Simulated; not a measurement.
# CaPd3, PBE: a self-consistent calculation at fixed positions

Program: an electronic-structure code (development build), plane waves with its own PAW datasets. The cell is a known structure type with other elements put in, then strained and with its atoms displaced. It was generated, and needn't be a real material.

## Input

Lengths are in Å, energies in eV and positions fractional. Keys for the starting density, mixing and convergence are left out.

```yaml
crystal:
  lattice:
    - [4.14797, 0.058427, -0.012344]
    - [0.058427, 4.119106, 0.034717]
    - [-0.012344, 0.034717, 4.200505]
  atoms:
    - { symbol: Ca, position: [0.9142, 0.92786, 0.976793] }
    - { symbol: Pd, position: [0.000362, 0.563298, 0.432758] }
    - { symbol: Pd, position: [0.422228, 0.098516, 0.47051] }
    - { symbol: Pd, position: [0.536808, 0.484381, 0.962135] }
kpoints:
  mp_grid: { grid: [4, 5, 4], shift: [0.5, 0.0, 0.5] }
magnetization:
  spin_polarized: false
scf:
  occupations: { method: fermi_dirac }
  lower_state_search: "off"
hamiltonian:
  pseudopotentials: { kind: paw }
  xc: pbe
basis:
  ecutwfc: 420
```

## Result

- Free energy: -22736.0909 eV per cell, -5684.0227 eV per atom (its zero depends on the PAW datasets)
- Energy extrapolated to zero smearing: -22736.0504 eV per cell
- Valence electrons: 64
- k-points at the start of the run: 40
- Spin: not polarised

Electrons near each atom are the smooth valence density's integral over a sphere (radii in Å: Ca 1.40, Pd 1.40). The spheres may overlap, only waves up to 11 Å⁻¹ are summed, and the values aren't ionic charges.

| Atom | Electrons |
|---|---|
| Ca 1 | 8.91 |
| Pd 2 | 17.32 |
| Pd 3 | 17.26 |
| Pd 4 | 17.33 |

Long-wave Fourier components of the smooth valence density, as its integral over the cell times exp(-iG·r), in electrons:

| h k l | d, Å | Re | Im |
|---|---|---|---|
| 0 0 1 | 4.200 | -6.13 | -4.11 |
| 1 0 0 | 4.147 | -6.09 | 0.24 |
| 0 1 0 | 4.117 | -9.29 | -0.98 |
| 0 1 1 | 2.965 | -5.23 | 4.49 |
| 1 1 0 | 2.964 | -7.58 | 9.14 |
| 1 0 -1 | 2.960 | -4.62 | 15.6 |
| 1 0 1 | 2.942 | -8.70 | 5.93 |
| 0 1 -1 | 2.916 | -6.21 | 3.12 |
| 1 -1 0 | 2.881 | 0.67 | -17.7 |
| 1 1 1 | 2.430 | 30.5 | 5.90 |
| 1 1 -1 | 2.413 | 27.2 | -9.92 |
| 1 -1 -1 | 2.394 | 27.5 | 1.89 |
| 1 -1 1 | 2.358 | 22.3 | 15.8 |
| 0 0 2 | 2.100 | 23.5 | 13.6 |

This state isn't known to be the ground state.
